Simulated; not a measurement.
# Bi2Fe2O5B, revPBE: a self-consistent calculation at fixed positions

Program: an electronic-structure code (development build), plane waves with its own PAW datasets. The cell is a crystal's, with a point defect. It was generated, and needn't be a real material.

## Input

Lengths are in Å, energies in eV and positions fractional. Keys for the starting density, mixing and convergence are left out.

```yaml
crystal:
  lattice:
    - [5.393006, 0.01263, -0.044204]
    - [-2.685565, 4.738948, -0.031246]
    - [-2.729518, 1.524351, 4.681215]
  atoms:
    - { symbol: Bi, position: [0.982073, 0.97072, 0.992187] }
    - { symbol: Bi, position: [0.502092, 0.472422, 0.526985] }
    - { symbol: Fe, position: [0.225131, 0.808793, 0.637496] }
    - { symbol: Fe, position: [0.724507, 0.260077, 0.170372] }
    - { symbol: O, position: [0.427502, 0.053197, 0.869951] }
    - { symbol: O, position: [0.939448, 0.421009, 0.892338] }
    - { symbol: O, position: [0.508883, 0.600961, 0.858212] }
    - { symbol: B, position: [0.446719, 0.100624, 0.373129] }
    - { symbol: O, position: [0.00334, 0.565134, 0.349601] }
    - { symbol: O, position: [0.896721, 0.967162, 0.356015] }
kpoints:
  mp_grid: { grid: [4, 4, 4], shift: [0.5, 0.0, 0.5] }
magnetization:
  spin_polarized: false
scf:
  occupations: { method: fermi_dirac, width: 0.0532 }
  lower_state_search: "off"
hamiltonian:
  pseudopotentials: { kind: paw }
  xc: revpbe
basis:
  ecutwfc: 420
```

## Result

- Free energy: -36775.8875 eV per cell, -3677.5887 eV per atom (its zero depends on the PAW datasets)
- Energy extrapolated to zero smearing: -36775.8427 eV per cell
- Valence electrons: 95
- k-points at the start of the run: 32
- Spin: not polarised

Electrons near each atom are the smooth valence density's integral over a sphere (radii in Å: Bi 1.40, Fe 1.40, O 0.95, B 1.15). The spheres may overlap, only waves up to 11 Å⁻¹ are summed, and the values aren't ionic charges.

| Atom | Electrons |
|---|---|
| Bi 1 | 12.76 |
| Bi 2 | 12.77 |
| Fe 3 | 16.53 |
| Fe 4 | 16.57 |
| O 5 | 5.71 |
| O 6 | 5.64 |
| O 7 | 5.64 |
| B 8 | 2.93 |
| O 9 | 5.67 |
| O 10 | 5.69 |

Long-wave Fourier components of the smooth valence density, as its integral over the cell times exp(-iG·r), in electrons:

| h k l | d, Å | Re | Im |
|---|---|---|---|
| 0 0 1 | 4.676 | 1.01 | 2.05 |
| 0 1 0 | 4.525 | 2.18 | -0.01 |
| 1 -1 -1 | 4.443 | -3.34 | 1.39 |
| 1 0 0 | 4.421 | 2.20 | 3.62 |
| 1 0 -1 | 3.948 | -12.3 | 22.2 |
| 0 1 1 | 3.890 | -6.59 | -13.2 |
| 1 -1 0 | 3.887 | -9.83 | -13.4 |
| 0 1 -1 | 2.850 | 23.6 | -11.2 |
| 1 -1 -2 | 2.810 | 26.9 | -12.0 |
| 1 0 1 | 2.777 | 25.8 | 4.85 |
| 1 1 0 | 2.733 | 29.1 | 0.79 |
| 1 -2 -1 | 2.723 | 21.4 | -6.23 |
| 2 -1 -1 | 2.696 | 29.6 | -0.48 |
| 1 0 -2 | 2.435 | 4.13 | -7.80 |

This state isn't known to be the ground state.
